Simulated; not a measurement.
# Fe2As2Na2, PBE: a self-consistent calculation at fixed positions

Program: an electronic-structure code (development build), plane waves with its own PAW datasets. The cell is a known structure type with other elements put in, at an estimated volume. It was generated, and needn't be a real material.

## Input

Lengths are in Å, energies in eV and positions fractional. Keys for the starting density, mixing and convergence are left out.

```yaml
crystal:
  lattice:
    - [1.878704, 3.25401, 0.0]
    - [-1.878704, 3.25401, 0.0]
    - [0.0, 0.0, 11.011126]
  atoms:
    - { symbol: Fe, position: [0.0, 0.0, 0.35787] }
    - { symbol: Fe, position: [0.0, 0.0, 0.85787] }
    - { symbol: As, position: [0.33333, 0.33334, 0.4737] }
    - { symbol: As, position: [0.66667, 0.66666, 0.9737] }
    - { symbol: Na, position: [0.66667, 0.66666, 0.6437] }
    - { symbol: Na, position: [0.33333, 0.33334, 0.1437] }
kpoints:
  mp_grid: { grid: [6, 6, 2], shift: [0.0, 0.0, 0.5] }
magnetization:
  spin_polarized: false
scf:
  occupations: { method: fermi_dirac }
  lower_state_search: "off"
hamiltonian:
  pseudopotentials: { kind: paw }
  xc: pbe
basis:
  ecutwfc: 420
```

## Result

- Free energy: -21642.9449 eV per cell, -3607.1575 eV per atom (its zero depends on the PAW datasets)
- Energy extrapolated to zero smearing: -21642.7610 eV per cell
- Valence electrons: 80
- k-points at the start of the run: 7
- Spin: not polarised

Electrons near each atom are the smooth valence density's integral over a sphere (radii in Å: Fe 1.40, As 1.40, Na 1.40). The spheres may overlap, only waves up to 11 Å⁻¹ are summed, and the values aren't ionic charges.

| Atom | Electrons |
|---|---|
| Fe 1 | 15.31 |
| Fe 2 | 15.31 |
| As 3 | 14.02 |
| As 4 | 14.02 |
| Na 5 | 8.32 |
| Na 6 | 8.32 |

Long-wave Fourier components of the smooth valence density, as its integral over the cell times exp(-iG·r), in electrons:

| h k l | d, Å | Re | Im |
|---|---|---|---|
| 0 0 2 | 5.506 | 15.1 | 21.1 |
| 0 1 0 | 3.254 | 6.41 | 0.00 |
| 1 0 0 | 3.254 | 6.41 | 0.00 |
| 1 1 0 | 3.254 | 6.41 | 0.00 |
| 0 1 1 | 3.121 | -12.1 | 10.4 |
| 0 1 -1 | 3.121 | 12.1 | 10.4 |
| 1 0 1 | 3.121 | -12.1 | 10.4 |
| 1 0 -1 | 3.121 | 12.1 | 10.4 |
| 1 1 1 | 3.121 | 12.1 | -10.4 |
| 1 1 -1 | 3.121 | -12.1 | -10.4 |
| 0 1 2 | 2.801 | -12.1 | 24.6 |
| 0 1 -2 | 2.801 | -12.1 | -24.6 |
| 1 0 2 | 2.801 | -12.1 | 24.6 |
| 1 0 -2 | 2.801 | -12.1 | -24.6 |

This state isn't known to be the ground state.
